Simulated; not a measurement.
# Al2HgSe4, PBE: a self-consistent calculation at fixed positions

Program: an electronic-structure code (development build), plane waves with its own PAW datasets. The cell matches entry 1537368 of the Crystallography Open Database, at 1.018 times its volume per atom.

## Input

Lengths are in Å, energies in eV and positions fractional. Keys for the starting density, mixing and convergence are left out.

```yaml
crystal:
  lattice:
    - [0.0, 5.742169, 0.0]
    - [5.742169, 0.0, 0.0]
    - [2.871084, 2.871084, -5.402146]
  atoms:
    - { symbol: Al, position: [0.75, 0.25, 0.5] }
    - { symbol: Hg, position: [0.0, 0.0, 0.0] }
    - { symbol: Se, position: [0.403, 0.413, 0.724] }
    - { symbol: Se, position: [0.587, 0.127, 0.276] }
    - { symbol: Se, position: [0.873, 0.863, 0.724] }
    - { symbol: Se, position: [0.137, 0.597, 0.276] }
    - { symbol: Al, position: [0.5, 0.5, 0.0] }
kpoints:
  mp_grid: { grid: [4, 4, 4], shift: [0.0, 0.0, 0.5] }
magnetization:
  spin_polarized: false
scf:
  occupations: { method: gaussian, width: 0.2865 }
  lower_state_search: "off"
hamiltonian:
  pseudopotentials: { kind: paw }
  xc: pbe
basis:
  ecutwfc: 420
```

## Result

- Free energy: -36769.5655 eV per cell, -5252.7951 eV per atom (its zero depends on the PAW datasets)
- Energy extrapolated to zero smearing: -36769.5655 eV per cell
- Valence electrons: 90
- k-points at the start of the run: 12
- Spin: not polarised

Electrons near each atom are the smooth valence density's integral over a sphere (radii in Å: Al 1.40, Hg 1.40, Se 1.40). The spheres may overlap, only waves up to 11 Å⁻¹ are summed, and the values aren't ionic charges.

| Atom | Electrons |
|---|---|
| Al 1 | 2.25 |
| Hg 2 | 18.61 |
| Se 3 | 15.15 |
| Se 4 | 15.15 |
| Se 5 | 15.15 |
| Se 6 | 15.15 |
| Al 7 | 2.30 |

Long-wave Fourier components of the smooth valence density, as its integral over the cell times exp(-iG·r), in electrons:

| h k l | d, Å | Re | Im |
|---|---|---|---|
| 0 0 1 | 5.402 | 7.86 | 0.00 |
| 0 1 0 | 5.071 | 10.6 | -0.24 |
| 0 1 1 | 5.071 | 10.6 | 0.24 |
| 1 0 0 | 5.071 | 10.6 | 0.24 |
| 1 0 1 | 5.071 | 10.6 | -0.24 |
| 1 -1 0 | 4.060 | 15.9 | 0.00 |
| 1 1 1 | 4.060 | 15.9 | 0.00 |
| 1 1 0 | 3.246 | 14.4 | 44.5 |
| 1 1 2 | 3.246 | 14.4 | -44.5 |
| 1 -1 1 | 3.246 | 14.4 | 44.5 |
| 1 -1 -1 | 3.246 | 14.4 | -44.5 |
| 0 1 2 | 3.051 | 16.9 | -1.06 |
| 0 1 -1 | 3.051 | 16.9 | 1.06 |
| 1 0 2 | 3.051 | 16.9 | 1.06 |

This state isn't known to be the ground state.
